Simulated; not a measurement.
# Mn3ZnN, a composed functional: a self-consistent calculation at fixed positions

Program: an electronic-structure code (development build), plane waves with its own PAW datasets. The cell matches entry 1009051 of the Crystallography Open Database, at 1.020 times its volume per atom.

## Input

Lengths are in Å, energies in eV and positions fractional. Keys for the starting density, mixing and convergence are left out.

```yaml
crystal:
  lattice:
    - [3.92777, 0.0, 0.0]
    - [0.0, 3.92777, 0.0]
    - [0.0, 0.0, 3.92777]
  atoms:
    - { symbol: Mn, position: [0.0, 0.5, 0.5] }
    - { symbol: Mn, position: [0.5, 0.0, 0.5] }
    - { symbol: Mn, position: [0.5, 0.5, 0.0] }
    - { symbol: Zn, position: [0.0, 0.0, 0.0] }
    - { symbol: "N", position: [0.5, 0.5, 0.5] }
kpoints:
  mp_grid: { grid: [5, 5, 5], shift: [0.0, 0.0, 0.0] }
magnetization:
  spin_polarized: false
scf:
  occupations: { method: gaussian, width: 0.0145 }
  lower_state_search: "off"
hamiltonian:
  pseudopotentials: { kind: paw }
  xc: { exchange: r2scan, correlation: pbesol }
basis:
  ecutwfc: 500
```

## Result

- Free energy: -15438.2559 eV per cell, -3087.6512 eV per atom (its zero depends on the PAW datasets)
- Energy extrapolated to zero smearing: -15438.2557 eV per cell
- Valence electrons: 62
- k-points at the start of the run: 10
- Spin: not polarised

Electrons near each atom are the smooth valence density's integral over a sphere (radii in Å: Mn 1.40, Zn 1.40, N 1.02). The spheres may overlap, only waves up to 11 Å⁻¹ are summed, and the values aren't ionic charges.

| Atom | Electrons |
|---|---|
| Mn 1 | 14.83 |
| Mn 2 | 14.83 |
| Mn 3 | 14.83 |
| Zn 4 | 11.36 |
| N 5 | 5.17 |

Long-wave Fourier components of the smooth valence density, as its integral over the cell times exp(-iG·r), in electrons:

| h k l | d, Å | Re | Im |
|---|---|---|---|
| 0 0 1 | 3.928 | -6.22 | 0.00 |
| 0 1 0 | 3.928 | -6.22 | 0.00 |
| 1 0 0 | 3.928 | -6.22 | 0.00 |
| 0 1 1 | 2.777 | 1.29 | 0.00 |
| 0 1 -1 | 2.777 | 1.29 | 0.00 |
| 1 0 1 | 2.777 | 1.29 | 0.00 |
| 1 0 -1 | 2.777 | 1.29 | 0.00 |
| 1 1 0 | 2.777 | 1.29 | 0.00 |
| 1 -1 0 | 2.777 | 1.29 | 0.00 |
| 1 1 1 | 2.268 | 29.7 | 0.00 |
| 1 1 -1 | 2.268 | 29.7 | 0.00 |
| 1 -1 1 | 2.268 | 29.7 | 0.00 |
| 1 -1 -1 | 2.268 | 29.7 | 0.00 |
| 0 0 2 | 1.964 | 30.4 | 0.00 |

This state isn't known to be the ground state.
